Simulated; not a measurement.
# INb2HoO4, a composed functional: a self-consistent calculation at fixed positions

Program: an electronic-structure code (development build), plane waves with its own PAW datasets. The cell is a known structure type with other elements put in, then strained and with its atoms displaced. It was generated, and needn't be a real material.

## Input

Lengths are in Å, energies in eV and positions fractional. Keys for the starting density, mixing and convergence are left out.

```yaml
crystal:
  lattice:
    - [3.669732, 0.002501, 0.030784]
    - [0.002501, 3.643448, -0.084983]
    - [0.075502, -0.208428, 8.866705]
  atoms:
    - { symbol: I, position: [0.011131, 0.966067, 0.496239] }
    - { symbol: Nb, position: [0.48825, 0.513893, 0.742508] }
    - { symbol: Nb, position: [0.510137, 0.477961, 0.259062] }
    - { symbol: Ho, position: [0.993691, 0.958889, 0.998676] }
    - { symbol: O, position: [0.511566, 0.004212, 0.847333] }
    - { symbol: O, position: [0.007315, 0.493421, 0.844732] }
    - { symbol: O, position: [0.504197, 0.003611, 0.137787] }
    - { symbol: O, position: [0.984671, 0.527716, 0.141594] }
kpoints:
  mp_grid: { grid: [5, 5, 2], shift: [0.5, 0.5, 0.0] }
magnetization:
  spin_polarized: false
scf:
  occupations: { method: gaussian, width: 0.0129 }
  lower_state_search: "off"
hamiltonian:
  pseudopotentials: { kind: paw }
  xc: { exchange: { pbe: 0.74, rpbe: 0.26 }, correlation: pbe }
basis:
  ecutwfc: 420
```

## Result

- Free energy: -30219.3084 eV per cell, -3777.4136 eV per atom (its zero depends on the PAW datasets)
- Energy extrapolated to zero smearing: -30219.3069 eV per cell
- Valence electrons: 88
- k-points at the start of the run: 26
- Spin: not polarised

Electrons near each atom are the smooth valence density's integral over a sphere (radii in Å: I 1.40, Nb 1.40, Ho 1.40, O 0.95). The spheres may overlap, only waves up to 11 Å⁻¹ are summed, and the values aren't ionic charges.

| Atom | Electrons |
|---|---|
| I 1 | 15.08 |
| Nb 2 | 11.59 |
| Nb 3 | 11.40 |
| Ho 4 | 19.51 |
| O 5 | 5.79 |
| O 6 | 5.81 |
| O 7 | 5.78 |
| O 8 | 5.78 |

Long-wave Fourier components of the smooth valence density, as its integral over the cell times exp(-iG·r), in electrons:

| h k l | d, Å | Re | Im |
|---|---|---|---|
| 0 0 1 | 8.858 | 16.7 | 0.42 |
| 0 0 2 | 4.429 | 5.74 | 0.56 |
| 1 0 0 | 3.669 | 10.9 | 0.45 |
| 0 1 0 | 3.640 | 10.3 | 6.39 |
| 0 1 -1 | 3.424 | 5.29 | 1.93 |
| 1 0 1 | 3.410 | 5.70 | 1.66 |
| 1 0 -1 | 3.370 | 2.89 | 1.95 |
| 0 1 1 | 3.313 | 3.51 | 1.49 |
| 0 0 3 | 2.953 | -11.0 | -2.63 |
| 0 1 -2 | 2.879 | 34.4 | 5.22 |
| 1 0 2 | 2.849 | 35.3 | 0.34 |
| 1 0 -2 | 2.802 | 34.1 | -0.78 |
| 0 1 2 | 2.750 | 34.7 | 5.98 |
| 1 1 0 | 2.587 | 15.6 | 6.13 |

This state isn't known to be the ground state.
